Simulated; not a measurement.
# Ba3Sb3Na3, r2SCAN: a self-consistent calculation at fixed positions

Program: an electronic-structure code (development build), plane waves with its own PAW datasets. The cell is a known structure type with other elements put in, at an estimated volume. It was generated, and needn't be a real material.

## Input

Lengths are in Å, energies in eV and positions fractional. Keys for the starting density, mixing and convergence are left out.

```yaml
crystal:
  lattice:
    - [4.2063, 7.285521, 0.0]
    - [-4.2063, 7.285521, 0.0]
    - [0.0, 0.0, 4.985281]
  atoms:
    - { symbol: Ba, position: [0.4195, 0.5805, 0.0] }
    - { symbol: Ba, position: [0.5805, 0.0, 0.0] }
    - { symbol: Ba, position: [0.0, 0.4195, 0.0] }
    - { symbol: Sb, position: [0.0, 0.0, 0.0] }
    - { symbol: Na, position: [0.241, 0.0, 0.5] }
    - { symbol: Na, position: [0.0, 0.759, 0.5] }
    - { symbol: Na, position: [0.759, 0.241, 0.5] }
    - { symbol: Sb, position: [0.6667, 0.6666, 0.5] }
    - { symbol: Sb, position: [0.3333, 0.3334, 0.5] }
kpoints:
  mp_grid: { grid: [3, 3, 4], shift: [0.0, 0.0, 0.5] }
magnetization:
  spin_polarized: false
scf:
  occupations: { method: fermi_dirac, width: 0.0571 }
  lower_state_search: "off"
hamiltonian:
  pseudopotentials: { kind: paw }
  xc: r2scan
basis:
  ecutwfc: 500
```

## Result

- Free energy: -41866.1894 eV per cell, -4651.7988 eV per atom (its zero depends on the PAW datasets)
- Energy extrapolated to zero smearing: -41866.1894 eV per cell
- Valence electrons: 102
- k-points at the start of the run: 8
- Spin: not polarised

Electrons near each atom are the smooth valence density's integral over a sphere (radii in Å: Ba 1.40, Sb 1.40, Na 1.40). The spheres may overlap, only waves up to 11 Å⁻¹ are summed, and the values aren't ionic charges.

| Atom | Electrons |
|---|---|
| Ba 1 | 7.36 |
| Ba 2 | 7.36 |
| Ba 3 | 7.36 |
| Sb 4 | 13.19 |
| Na 5 | 8.28 |
| Na 6 | 8.28 |
| Na 7 | 8.28 |
| Sb 8 | 13.22 |
| Sb 9 | 13.22 |

Long-wave Fourier components of the smooth valence density, as its integral over the cell times exp(-iG·r), in electrons:

| h k l | d, Å | Re | Im |
|---|---|---|---|
| 0 1 0 | 7.285 | 3.26 | 0.00 |
| 1 0 0 | 7.285 | 3.27 | 0.00 |
| 1 1 0 | 7.285 | 3.27 | 0.00 |
| 0 0 1 | 4.985 | -16.7 | 0.00 |
| 1 -1 0 | 4.206 | 21.0 | -4.12 |
| 1 2 0 | 4.206 | 21.0 | -4.12 |
| 2 1 0 | 4.206 | 21.0 | 4.12 |
| 0 1 1 | 4.114 | 10.2 | 0.00 |
| 0 1 -1 | 4.114 | 10.2 | 0.00 |
| 1 0 1 | 4.114 | 10.2 | 0.00 |
| 1 0 -1 | 4.114 | 10.2 | 0.00 |
| 1 1 1 | 4.114 | 10.2 | 0.00 |
| 1 1 -1 | 4.114 | 10.2 | 0.00 |
| 0 2 0 | 3.643 | 2.47 | 0.00 |

This state isn't known to be the ground state.
